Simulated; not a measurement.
# ZnO4C4H4, BLYP: a self-consistent calculation at fixed positions

Program: an electronic-structure code (development build), plane waves with its own PAW datasets. The cell is a slab in vacuum. It was generated, and needn't be a real material.

## Input

Lengths are in Å, energies in eV and positions fractional. Keys for the starting density, mixing and convergence are left out.

```yaml
crystal:
  lattice:
    - [6.234843, 0.0, 0.0]
    - [1.02721, 4.665334, 0.0]
    - [0.0, 0.0, 15.949379]
  atoms:
    - { symbol: Zn, position: [0.088474, 0.13777, 0.21347] }
    - { symbol: O, position: [0.881291, 0.989523, 0.268011] }
    - { symbol: O, position: [0.374818, 0.978954, 0.26427] }
    - { symbol: C, position: [0.629675, 0.403055, 0.047653] }
    - { symbol: C, position: [0.474221, 0.653201, 0.103974] }
    - { symbol: H, position: [0.698741, 0.283067, 0.08237] }
    - { symbol: H, position: [0.402383, 0.5579, 0.146182] }
    - { symbol: H, position: [0.513599, 0.318393, 0.012587] }
    - { symbol: H, position: [0.557174, 0.781993, 0.128204] }
    - { symbol: C, position: [0.890354, 0.739463, 0.271165] }
    - { symbol: C, position: [0.263025, 0.841977, 0.059956] }
    - { symbol: O, position: [0.012642, 0.564601, 0.218734] }
    - { symbol: O, position: [0.147476, 0.04411, 0.090516] }
kpoints:
  mp_grid: { grid: [3, 4, 1], shift: [0.0, 0.0, 0.0] }
magnetization:
  spin_polarized: false
scf:
  occupations: { method: fermi_dirac }
  lower_state_search: "off"
hamiltonian:
  pseudopotentials: { kind: paw }
  xc: blyp
basis:
  ecutwfc: 420
```

## Result

- Free energy: -6663.1673 eV per cell, -512.5513 eV per atom (its zero depends on the PAW datasets)
- Energy extrapolated to zero smearing: -6663.0120 eV per cell
- Valence electrons: 56
- k-points at the start of the run: 7
- Spin: not polarised

Electrons near each atom are the smooth valence density's integral over a sphere (radii in Å: Zn 1.40, O 0.95, C 1.06, H 0.66). The spheres may overlap, only waves up to 11 Å⁻¹ are summed, and the values aren't ionic charges.

| Atom | Electrons |
|---|---|
| Zn 1 | 11.87 |
| O 2 | 6.07 |
| O 3 | 5.34 |
| C 4 | 4.41 |
| C 5 | 4.67 |
| H 6 | 1.26 |
| H 7 | 1.02 |
| H 8 | 0.91 |
| H 9 | 1.04 |
| C 10 | 5.31 |
| C 11 | 4.77 |
| O 12 | 5.85 |
| O 13 | 5.99 |

Long-wave Fourier components of the smooth valence density, as its integral over the cell times exp(-iG·r), in electrons:

| h k l | d, Å | Re | Im |
|---|---|---|---|
| 0 0 1 | 15.949 | 20.6 | -43.2 |
| 0 0 2 | 7.975 | -20.0 | -19.7 |
| 1 0 0 | 6.089 | 11.6 | -9.24 |
| 1 0 1 | 5.689 | -8.74 | -19.7 |
| 1 0 -1 | 5.689 | 5.25 | 8.36 |
| 0 0 3 | 5.316 | -3.99 | 10.1 |
| 1 0 2 | 4.840 | -24.7 | 0.38 |
| 1 0 -2 | 4.840 | -9.30 | 3.79 |
| 0 1 0 | 4.665 | 13.1 | -0.08 |
| 0 1 1 | 4.478 | 0.49 | -13.6 |
| 0 1 -1 | 4.478 | 0.23 | 11.5 |
| 1 1 0 | 4.160 | 6.02 | -14.6 |
| 0 1 2 | 4.027 | -12.0 | -0.37 |
| 0 1 -2 | 4.027 | -9.22 | 0.80 |

This state isn't known to be the ground state.
